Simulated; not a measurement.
# F4Cl4Sn4, a composed functional: a self-consistent calculation at fixed positions

Program: an electronic-structure code (development build), plane waves with its own PAW datasets. The cell is strained, with displaced atoms. It was generated, and needn't be a real material.

## Input

Lengths are in Å, energies in eV and positions fractional. Keys for the starting density, mixing and convergence are left out.

```yaml
crystal:
  lattice:
    - [6.530955, -0.098818, -0.169119]
    - [-0.070412, 4.267808, -0.015145]
    - [-0.279822, -0.035169, 10.125268]
  atoms:
    - { symbol: F, position: [0.434677, 0.280863, 0.532409] }
    - { symbol: F, position: [0.082236, 0.694079, 0.006321] }
    - { symbol: F, position: [0.921392, 0.24395, 0.986469] }
    - { symbol: F, position: [0.551229, 0.750057, 0.483764] }
    - { symbol: Cl, position: [0.349342, 0.243291, 0.86473] }
    - { symbol: Cl, position: [0.09789, 0.781381, 0.339758] }
    - { symbol: Cl, position: [0.900878, 0.283183, 0.642959] }
    - { symbol: Cl, position: [0.633078, 0.764148, 0.15581] }
    - { symbol: Sn, position: [0.189216, 0.248525, 0.072319] }
    - { symbol: Sn, position: [0.254748, 0.714256, 0.572474] }
    - { symbol: Sn, position: [0.706676, 0.25788, 0.408132] }
    - { symbol: Sn, position: [0.823131, 0.759697, 0.914187] }
kpoints:
  mp_grid: { grid: [3, 4, 2], shift: [0.0, 0.5, 0.0] }
magnetization:
  spin_polarized: false
scf:
  occupations: { method: gaussian, width: 0.0216 }
  lower_state_search: "off"
hamiltonian:
  pseudopotentials: { kind: paw }
  xc: { exchange: r2scan, correlation: pbesol }
basis:
  ecutwfc: 500
```

## Result

- Free energy: -31790.0963 eV per cell, -2649.1747 eV per atom (its zero depends on the PAW datasets)
- Energy extrapolated to zero smearing: -31790.0963 eV per cell
- Valence electrons: 112
- k-points at the start of the run: 12
- Spin: not polarised

Electrons near each atom are the smooth valence density's integral over a sphere (radii in Å: F 0.96, Cl 1.28, Sn 1.40). The spheres may overlap, only waves up to 11 Å⁻¹ are summed, and the values aren't ionic charges.

| Atom | Electrons |
|---|---|
| F 1 | 6.75 |
| F 2 | 6.86 |
| F 3 | 6.86 |
| F 4 | 6.75 |
| Cl 5 | 6.28 |
| Cl 6 | 6.23 |
| Cl 7 | 6.23 |
| Cl 8 | 6.19 |
| Sn 9 | 12.36 |
| Sn 10 | 11.96 |
| Sn 11 | 11.85 |
| Sn 12 | 12.16 |

Long-wave Fourier components of the smooth valence density, as its integral over the cell times exp(-iG·r), in electrons:

| h k l | d, Å | Re | Im |
|---|---|---|---|
| 0 0 1 | 10.114 | 0.73 | -0.38 |
| 1 0 0 | 6.521 | 7.49 | -1.95 |
| 1 0 -1 | 5.620 | 21.4 | -2.67 |
| 1 0 1 | 5.352 | 27.4 | 1.87 |
| 0 0 2 | 5.057 | 41.4 | 1.47 |
| 0 1 0 | 4.266 | -4.49 | -0.51 |
| 1 0 -2 | 4.104 | 22.9 | -4.73 |
| 0 1 -1 | 3.942 | 3.97 | 0.81 |
| 0 1 1 | 3.919 | 1.39 | -3.83 |
| 1 0 2 | 3.896 | -19.2 | -4.08 |
| 1 -1 0 | 3.623 | -0.93 | 0.85 |
| 1 1 0 | 3.519 | -0.02 | 4.38 |
| 1 -1 -1 | 3.436 | 23.3 | 0.36 |
| 1 -1 1 | 3.387 | 24.4 | 2.18 |

This state isn't known to be the ground state.
